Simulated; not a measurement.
# P2Lu2O8, r2SCAN: a self-consistent calculation at fixed positions

Program: an electronic-structure code (development build), plane waves with its own PAW datasets. The cell is disordered. It was generated, and needn't be a real material.

## Input

Lengths are in Å, energies in eV and positions fractional. Keys for the starting density, mixing and convergence are left out.

```yaml
crystal:
  lattice:
    - [5.402339, -0.168209, -0.468159]
    - [-0.532599, 5.000683, -0.398773]
    - [0.293115, 1.295619, 5.464112]
  atoms:
    - { symbol: P, position: [0.948516, 0.267448, 0.956555] }
    - { symbol: P, position: [0.313171, 0.633336, 0.038606] }
    - { symbol: Lu, position: [0.905658, 0.08721, 0.468904] }
    - { symbol: Lu, position: [0.434796, 0.201972, 0.8014] }
    - { symbol: O, position: [0.875329, 0.654896, 0.202259] }
    - { symbol: O, position: [0.631895, 0.871664, 0.137261] }
    - { symbol: O, position: [0.450692, 0.287569, 0.279201] }
    - { symbol: O, position: [0.739939, 0.645956, 0.842183] }
    - { symbol: O, position: [0.131956, 0.600916, 0.612303] }
    - { symbol: O, position: [0.43128, 0.921628, 0.388285] }
    - { symbol: O, position: [0.118323, 0.933033, 0.116474] }
    - { symbol: O, position: [0.603156, 0.630014, 0.49576] }
kpoints:
  mp_grid: { grid: [4, 4, 3], shift: [0.5, 0.0, 0.5] }
magnetization:
  spin_polarized: false
scf:
  occupations: { method: gaussian, width: 0.0143 }
  lower_state_search: "off"
hamiltonian:
  pseudopotentials: { kind: paw }
  xc: r2scan
basis:
  ecutwfc: 500
```

## Result

- Free energy: -35531.0765 eV per cell, -2960.9230 eV per atom (its zero depends on the PAW datasets)
- Energy extrapolated to zero smearing: -35531.0764 eV per cell
- Valence electrons: 108
- k-points at the start of the run: 24
- Spin: not polarised

Electrons near each atom are the smooth valence density's integral over a sphere (radii in Å: P 1.39, Lu 1.40, O 0.95). The spheres may overlap, only waves up to 11 Å⁻¹ are summed, and the values aren't ionic charges.

| Atom | Electrons |
|---|---|
| P 1 | 4.36 |
| P 2 | 4.17 |
| Lu 3 | 22.51 |
| Lu 4 | 22.65 |
| O 5 | 5.32 |
| O 6 | 5.46 |
| O 7 | 5.44 |
| O 8 | 5.35 |
| O 9 | 5.37 |
| O 10 | 5.35 |
| O 11 | 5.53 |
| O 12 | 5.34 |

Long-wave Fourier components of the smooth valence density, as its integral over the cell times exp(-iG·r), in electrons:

| h k l | d, Å | Re | Im |
|---|---|---|---|
| 0 0 1 | 5.562 | -10.1 | 2.62 |
| 1 0 0 | 5.379 | -6.78 | 6.29 |
| 0 1 0 | 4.952 | 19.2 | -12.9 |
| 0 1 1 | 3.991 | 6.57 | -3.73 |
| 1 0 -1 | 3.907 | -20.9 | 3.46 |
| 1 -1 0 | 3.893 | 13.0 | -6.38 |
| 1 0 1 | 3.827 | -4.88 | -21.6 |
| 0 1 -1 | 3.462 | -24.1 | 10.2 |
| 1 1 0 | 3.436 | -2.74 | 10.9 |
| 1 -1 -1 | 3.398 | -16.8 | -21.0 |
| 1 1 1 | 3.042 | -29.6 | -7.99 |
| 1 -1 1 | 3.015 | 11.3 | -22.5 |
| 1 1 -1 | 2.817 | -8.96 | 12.8 |
| 0 0 2 | 2.781 | 0.70 | 11.3 |

This state isn't known to be the ground state.
